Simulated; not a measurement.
# MgTl, a composed functional: a self-consistent calculation at fixed positions

Program: an electronic-structure code (development build), plane waves with its own PAW datasets. The cell matches entry 9008823 of the Crystallography Open Database, at 1.025 times its volume per atom.

## Input

Lengths are in Å, energies in eV and positions fractional. Keys for the starting density, mixing and convergence are left out.

```yaml
crystal:
  lattice:
    - [3.65815651, 0.0, 0.0]
    - [0.0, 3.65815651, 0.0]
    - [0.0, 0.0, 3.65815651]
  atoms:
    - { symbol: Mg, position: [0.0, 0.0, 0.0] }
    - { symbol: Tl, position: [0.5, 0.5, 0.5] }
kpoints:
  mp_grid: { grid: [5, 5, 5], shift: [0.0, 0.0, 0.0] }
magnetization:
  spin_polarized: false
scf:
  occupations: { method: fermi_dirac }
  lower_state_search: "off"
hamiltonian:
  pseudopotentials: { kind: paw }
  xc:
    exchange: { pbe: { weight: 1.0, kappa: 0.604, mu: 0.1741 } }
    correlation: lda
basis:
  ecutwfc: 420
```

## Result

- Free energy: -13386.0421 eV per cell, -6693.0211 eV per atom (its zero depends on the PAW datasets)
- Energy extrapolated to zero smearing: -13386.0350 eV per cell
- Valence electrons: 23
- k-points at the start of the run: 10
- Spin: not polarised

Electrons near each atom are the smooth valence density's integral over a sphere (radii in Å: Mg 1.40, Tl 1.40). The spheres may overlap, only waves up to 11 Å⁻¹ are summed, and the values aren't ionic charges.

| Atom | Electrons |
|---|---|
| Mg 1 | 8.82 |
| Tl 2 | 11.38 |

Long-wave Fourier components of the smooth valence density, as its integral over the cell times exp(-iG·r), in electrons:

| h k l | d, Å | Re | Im |
|---|---|---|---|
| 0 0 1 | 3.658 | -0.71 | 0.00 |
| 0 1 0 | 3.658 | -0.71 | 0.00 |
| 1 0 0 | 3.658 | -0.71 | 0.00 |
| 0 1 1 | 2.587 | 12.3 | 0.00 |
| 0 1 -1 | 2.587 | 12.3 | 0.00 |
| 1 0 1 | 2.587 | 12.3 | 0.00 |
| 1 0 -1 | 2.587 | 12.3 | 0.00 |
| 1 1 0 | 2.587 | 12.3 | 0.00 |
| 1 -1 0 | 2.587 | 12.3 | 0.00 |
| 1 1 1 | 2.112 | 1.79 | 0.00 |
| 1 1 -1 | 2.112 | 1.79 | 0.00 |
| 1 -1 1 | 2.112 | 1.79 | 0.00 |
| 1 -1 -1 | 2.112 | 1.79 | 0.00 |
| 0 0 2 | 1.829 | 8.57 | 0.00 |

This state isn't known to be the ground state.
